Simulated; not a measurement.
# SmBi, a composed functional: a self-consistent calculation at fixed positions

Program: an electronic-structure code (development build), plane waves with its own PAW datasets. The cell is a known structure type with other elements put in, at an estimated volume. It was generated, and needn't be a real material.

## Input

Lengths are in Å, energies in eV and positions fractional. Keys for the starting density, mixing and convergence are left out.

```yaml
crystal:
  lattice:
    - [3.997097, 0.0, 0.0]
    - [0.0, 3.997097, 0.0]
    - [0.0, 0.0, 3.997097]
  atoms:
    - { symbol: Sm, position: [0.0, 0.0, 0.0] }
    - { symbol: Bi, position: [0.5, 0.5, 0.5] }
kpoints:
  mp_grid: { grid: [5, 5, 5], shift: [0.5, 0.5, 0.5] }
magnetization:
  spin_polarized: false
scf:
  occupations: { method: fermi_dirac }
  lower_state_search: "off"
hamiltonian:
  pseudopotentials: { kind: paw }
  xc:
    exchange: { pbe: { weight: 1.0, kappa: 0.65, mu: 0.2367 } }
    correlation: { pbe: { weight: 1.0, beta: 0.0579 } }
basis:
  ecutwfc: 420
```

## Result

- Free energy: -20684.5698 eV per cell, -10342.2849 eV per atom (its zero depends on the PAW datasets)
- Energy extrapolated to zero smearing: -20684.1613 eV per cell
- Valence electrons: 31
- k-points at the start of the run: 10
- Spin: not polarised

Electrons near each atom are the smooth valence density's integral over a sphere (radii in Å: Sm 1.40, Bi 1.40). The spheres may overlap, only waves up to 11 Å⁻¹ are summed, and the values aren't ionic charges.

| Atom | Electrons |
|---|---|
| Sm 1 | 13.66 |
| Bi 2 | 12.95 |

Long-wave Fourier components of the smooth valence density, as its integral over the cell times exp(-iG·r), in electrons:

| h k l | d, Å | Re | Im |
|---|---|---|---|
| 0 0 1 | 3.997 | 0.61 | 0.00 |
| 0 1 0 | 3.997 | 0.61 | 0.00 |
| 1 0 0 | 3.997 | 0.61 | 0.00 |
| 0 1 1 | 2.826 | 15.6 | 0.00 |
| 0 1 -1 | 2.826 | 15.6 | 0.00 |
| 1 0 1 | 2.826 | 15.6 | 0.00 |
| 1 0 -1 | 2.826 | 15.6 | 0.00 |
| 1 1 0 | 2.826 | 15.6 | 0.00 |
| 1 -1 0 | 2.826 | 15.6 | 0.00 |
| 1 1 1 | 2.308 | 0.99 | 0.00 |
| 1 1 -1 | 2.308 | 0.99 | 0.00 |
| 1 -1 1 | 2.308 | 0.99 | 0.00 |
| 1 -1 -1 | 2.308 | 0.99 | 0.00 |
| 0 0 2 | 1.998 | 9.41 | 0.00 |

This state isn't known to be the ground state.
